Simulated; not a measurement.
# Br2N2Hf2, a composed functional: a self-consistent calculation at fixed positions

Program: an electronic-structure code (development build), plane waves with its own PAW datasets. The cell is strained, with displaced atoms. It was generated, and needn't be a real material.

## Input

Lengths are in Å, energies in eV and positions fractional. Keys for the starting density, mixing and convergence are left out.

```yaml
crystal:
  lattice:
    - [4.28982, 0.04342, -0.010535]
    - [0.03756, 3.51319, -0.008409]
    - [-0.022121, -0.020414, 8.714737]
  atoms:
    - { symbol: Br, position: [0.309509, 0.222606, 0.337707] }
    - { symbol: Br, position: [0.754407, 0.76797, 0.680235] }
    - { symbol: "N", position: [0.292869, 0.220031, 0.9772] }
    - { symbol: "N", position: [0.725949, 0.713711, 0.051631] }
    - { symbol: Hf, position: [0.244911, 0.758784, 0.102108] }
    - { symbol: Hf, position: [0.731823, 0.125117, 0.901804] }
kpoints:
  mp_grid: { grid: [3, 3, 1], shift: [0, 0, 0] }
magnetization:
  spin_polarized: false
scf:
  occupations: { method: cold, width: 0.01 }
hamiltonian:
  pseudopotentials: { kind: paw }
  xc: { preset: r2scan0, exx: 0.382 }
total_charge: -1
basis:
  ecutwfc: 500
```

## Result

The hybrid ran on the mesh above. Its free energy and density were then corrected to a 4×5×2 mesh, by adding the change that an r2SCAN run showed between the two meshes.

- Free energy: -37803.7025 eV per cell, -6300.6171 eV per atom (its zero depends on the PAW datasets)
- Valence electrons: 77
- k-points at the start of the run: 5
- Spin: not polarised

Electrons near each atom are the smooth valence density's integral over a sphere (radii in Å: Br 1.40, N 1.02, Hf 1.40). The spheres may overlap, only waves up to 11 Å⁻¹ are summed, and the values aren't ionic charges.

| Atom | Electrons |
|---|---|
| Br 1 | 6.27 |
| Br 2 | 6.41 |
| N 3 | 5.19 |
| N 4 | 5.14 |
| Hf 5 | 24.45 |
| Hf 6 | 24.63 |

Long-wave Fourier components of the smooth valence density, as its integral over the cell times exp(-iG·r), in electrons:

| h k l | d, Å | Re | Im |
|---|---|---|---|
| 0 0 1 | 8.715 | 43.0 | -1.02 |
| 0 0 2 | 4.357 | 15.5 | -1.09 |
| 1 0 0 | 4.289 | -5.08 | 0.26 |
| 1 0 -1 | 3.856 | 26.1 | 0.64 |
| 1 0 1 | 3.841 | -30.6 | 0.16 |
| 0 1 0 | 3.513 | 15.5 | 5.52 |
| 0 1 -1 | 3.263 | -3.42 | -2.88 |
| 0 1 1 | 3.253 | 25.0 | 11.4 |
| 1 0 -2 | 3.064 | 24.1 | 2.97 |
| 1 0 2 | 3.049 | -26.8 | -3.77 |
| 0 0 3 | 2.905 | -0.11 | -1.96 |
| 1 1 0 | 2.746 | 15.4 | 12.4 |
| 0 1 -2 | 2.741 | -29.5 | -11.0 |
| 0 1 2 | 2.728 | 36.9 | 10.6 |

This state isn't known to be the ground state.
